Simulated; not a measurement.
# Nb2P2S2, r2SCAN: a self-consistent calculation at fixed positions

Program: an electronic-structure code (development build), plane waves with its own PAW datasets. The cell is a known structure type with other elements put in, at an estimated volume. It was generated, and needn't be a real material.

## Input

Lengths are in Å, energies in eV and positions fractional. Keys for the starting density, mixing and convergence are left out.

```yaml
crystal:
  lattice:
    - [0.0, 0.0, 4.728117]
    - [3.3953, 0.0, 0.0]
    - [1.69765, 6.046223, -2.364058]
  atoms:
    - { symbol: Nb, position: [0.6188, 0.8812, 0.2376] }
    - { symbol: Nb, position: [0.3812, 0.1188, 0.7624] }
    - { symbol: P, position: [0.221, 0.5, 0.0] }
    - { symbol: P, position: [0.779, 0.5, 0.0] }
    - { symbol: S, position: [0.211, 0.789, 0.422] }
    - { symbol: S, position: [0.789, 0.211, 0.578] }
kpoints:
  mp_grid: { grid: [4, 6, 3], shift: [0.5, 0.0, 0.5] }
magnetization:
  spin_polarized: false
scf:
  occupations: { method: fermi_dirac }
  lower_state_search: "off"
hamiltonian:
  pseudopotentials: { kind: paw }
  xc: r2scan
basis:
  ecutwfc: 500
```

## Result

- Free energy: -12462.8321 eV per cell, -2077.1387 eV per atom (its zero depends on the PAW datasets)
- Energy extrapolated to zero smearing: -12462.7871 eV per cell
- Valence electrons: 48
- k-points at the start of the run: 36
- Spin: not polarised

Electrons near each atom are the smooth valence density's integral over a sphere (radii in Å: Nb 1.40, P 1.39, S 1.32). The spheres may overlap, only waves up to 11 Å⁻¹ are summed, and the values aren't ionic charges.

| Atom | Electrons |
|---|---|
| Nb 1 | 11.39 |
| Nb 2 | 11.39 |
| P 3 | 5.04 |
| P 4 | 5.04 |
| S 5 | 5.43 |
| S 6 | 5.43 |

Long-wave Fourier components of the smooth valence density, as its integral over the cell times exp(-iG·r), in electrons:

| h k l | d, Å | Re | Im |
|---|---|---|---|
| 0 0 1 | 6.046 | 0.80 | 0.00 |
| 1 0 0 | 4.404 | -10.6 | 0.00 |
| 1 0 -1 | 4.404 | -10.6 | 0.00 |
| 0 1 0 | 3.269 | 8.09 | 0.00 |
| 0 1 1 | 3.269 | 8.09 | 0.00 |
| 1 0 -2 | 3.067 | 5.35 | 0.00 |
| 1 0 1 | 3.067 | 5.35 | 0.00 |
| 0 0 2 | 3.023 | -6.73 | 0.00 |
| 1 1 0 | 2.758 | -8.27 | 0.00 |
| 1 -1 -1 | 2.758 | -8.27 | 0.00 |
| 0 1 2 | 2.597 | -11.9 | 0.00 |
| 0 1 -1 | 2.597 | -11.9 | 0.00 |
| 1 1 -1 | 2.509 | -4.44 | 0.00 |
| 1 1 1 | 2.509 | -4.43 | 0.00 |

This state isn't known to be the ground state.
